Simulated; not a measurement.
# K2CrCl4, r2SCAN: a self-consistent calculation at fixed positions

Program: an electronic-structure code (development build), plane waves with its own PAW datasets. The cell is a known structure type with other elements put in, at an estimated volume. It was generated, and needn't be a real material.

## Input

Lengths are in Å, energies in eV and positions fractional. Keys for the starting density, mixing and convergence are left out.

```yaml
crystal:
  lattice:
    - [7.0326788, 0.0, 0.0]
    - [0.0, 7.0326788, 0.0]
    - [0.0, 0.0, 4.0957363]
  atoms:
    - { symbol: K, position: [0.0, 0.5, 0.5] }
    - { symbol: K, position: [0.5, 0.0, 0.5] }
    - { symbol: Cr, position: [0.0, 0.0, 0.0] }
    - { symbol: Cl, position: [0.23, 0.23, 0.0] }
    - { symbol: Cl, position: [0.77, 0.23, 0.0] }
    - { symbol: Cl, position: [0.77, 0.77, 0.0] }
    - { symbol: Cl, position: [0.23, 0.77, 0.0] }
kpoints:
  mp_grid: { grid: [3, 3, 5], shift: [0.0, 0.0, 0.0] }
magnetization:
  spin_polarized: false
scf:
  occupations: { method: fermi_dirac }
  lower_state_search: "off"
hamiltonian:
  pseudopotentials: { kind: paw }
  xc: r2scan
basis:
  ecutwfc: 500
```

## Result

- Free energy: -10811.7063 eV per cell, -1544.5295 eV per atom (its zero depends on the PAW datasets)
- Energy extrapolated to zero smearing: -10811.6089 eV per cell
- Valence electrons: 60
- k-points at the start of the run: 9
- Spin: not polarised

Electrons near each atom are the smooth valence density's integral over a sphere (radii in Å: K 1.40, Cr 1.40, Cl 1.28). The spheres may overlap, only waves up to 11 Å⁻¹ are summed, and the values aren't ionic charges.

| Atom | Electrons |
|---|---|
| K 1 | 7.82 |
| K 2 | 7.82 |
| Cr 3 | 13.33 |
| Cl 4 | 6.28 |
| Cl 5 | 6.28 |
| Cl 6 | 6.28 |
| Cl 7 | 6.28 |

Long-wave Fourier components of the smooth valence density, as its integral over the cell times exp(-iG·r), in electrons:

| h k l | d, Å | Re | Im |
|---|---|---|---|
| 0 1 0 | 7.033 | 15.9 | 0.00 |
| 1 0 0 | 7.033 | 15.9 | 0.00 |
| 1 1 0 | 4.973 | -1.80 | 0.00 |
| 1 -1 0 | 4.973 | -1.80 | 0.00 |
| 0 0 1 | 4.096 | 18.0 | 0.00 |
| 0 1 1 | 3.539 | 12.4 | 0.00 |
| 0 1 -1 | 3.539 | 12.4 | 0.00 |
| 1 0 1 | 3.539 | 12.4 | 0.00 |
| 1 0 -1 | 3.539 | 12.4 | 0.00 |
| 0 2 0 | 3.516 | 5.06 | 0.00 |
| 2 0 0 | 3.516 | 5.06 | 0.00 |
| 1 1 1 | 3.162 | 20.4 | 0.00 |
| 1 1 -1 | 3.162 | 20.4 | 0.00 |
| 1 -1 1 | 3.162 | 20.4 | 0.00 |

This state isn't known to be the ground state.
